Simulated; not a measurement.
# SrVCl3, HSE06: a self-consistent calculation at fixed positions

Program: an electronic-structure code (development build), plane waves with its own PAW datasets. The cell is a known structure type with other elements put in, then strained and with its atoms displaced. It was generated, and needn't be a real material.

## Input

Lengths are in Å, energies in eV and positions fractional. Keys for the starting density, mixing and convergence are left out.

```yaml
crystal:
  lattice:
    - [4.642825, 0.036216, -0.023073]
    - [0.036216, 4.607826, -0.117905]
    - [-0.023073, -0.117905, 4.717321]
  atoms:
    - { symbol: Sr, position: [0.011812, 0.999624, 0.008662] }
    - { symbol: V, position: [0.467665, 0.520455, 0.492904], spin: 2.0 }
    - { symbol: Cl, position: [0.517464, 0.005809, 0.464701] }
    - { symbol: Cl, position: [0.978967, 0.506543, 0.523389] }
    - { symbol: Cl, position: [0.46369, 0.543479, 0.004989] }
kpoints:
  mp_grid: { grid: [2, 2, 2], shift: [0, 0, 0] }
magnetization:
  spin_polarized: true
scf:
  occupations: { method: gaussian, width: 0.2369 }
hamiltonian:
  pseudopotentials: { kind: paw }
  xc: hse06
basis:
  ecutwfc: 420
```

## Result

The hybrid ran on the mesh above. Its free energy and density were then corrected to a 4×4×4 mesh, by adding the change that a PBE run showed between the two meshes.

- Free energy: -9705.4691 eV per cell, -1941.0938 eV per atom (its zero depends on the PAW datasets)
- Valence electrons: 44
- k-points at the start of the run: 8
- Spin: collinear
- Total spin moment of the cell: about 3.7 μB

Electrons near each atom are the smooth valence density's integral over a sphere (radii in Å: Sr 1.40, V 1.40, Cl 1.28). The spheres may overlap, only waves up to 11 Å⁻¹ are summed, and the values aren't ionic charges. The spin moments are the program's own, from other spheres that don't overlap.

| Atom | Electrons | Spin moment, μB |
|---|---|---|
| Sr 1 | 7.95 | 0.01 |
| V 2 | 12.68 | 2.51 |
| Cl 3 | 6.43 | 0.03 |
| Cl 4 | 6.42 | 0.03 |
| Cl 5 | 6.42 | 0.04 |

Long-wave Fourier components of the smooth valence density, as its integral over the cell times exp(-iG·r), in electrons:

| h k l | d, Å | Re | Im |
|---|---|---|---|
| 0 0 1 | 4.713 | -8.98 | -1.41 |
| 1 0 0 | 4.642 | -8.89 | -2.60 |
| 0 1 0 | 4.603 | -8.88 | 2.85 |
| 0 1 -1 | 3.379 | 10.3 | 1.22 |
| 1 0 -1 | 3.323 | 10.1 | -2.15 |
| 1 1 0 | 3.294 | 10.1 | 0.37 |
| 1 0 1 | 3.292 | 9.78 | 1.27 |
| 1 -1 0 | 3.244 | 9.11 | 4.05 |
| 0 1 1 | 3.213 | 10.1 | -1.28 |
| 1 1 -1 | 2.756 | 5.13 | -0.73 |
| 1 -1 1 | 2.709 | 5.34 | -1.56 |
| 1 1 1 | 2.647 | 4.82 | -1.58 |
| 1 -1 -1 | 2.636 | 4.41 | -0.76 |
| 0 0 2 | 2.356 | 16.6 | 0.43 |

This state isn't known to be the ground state.
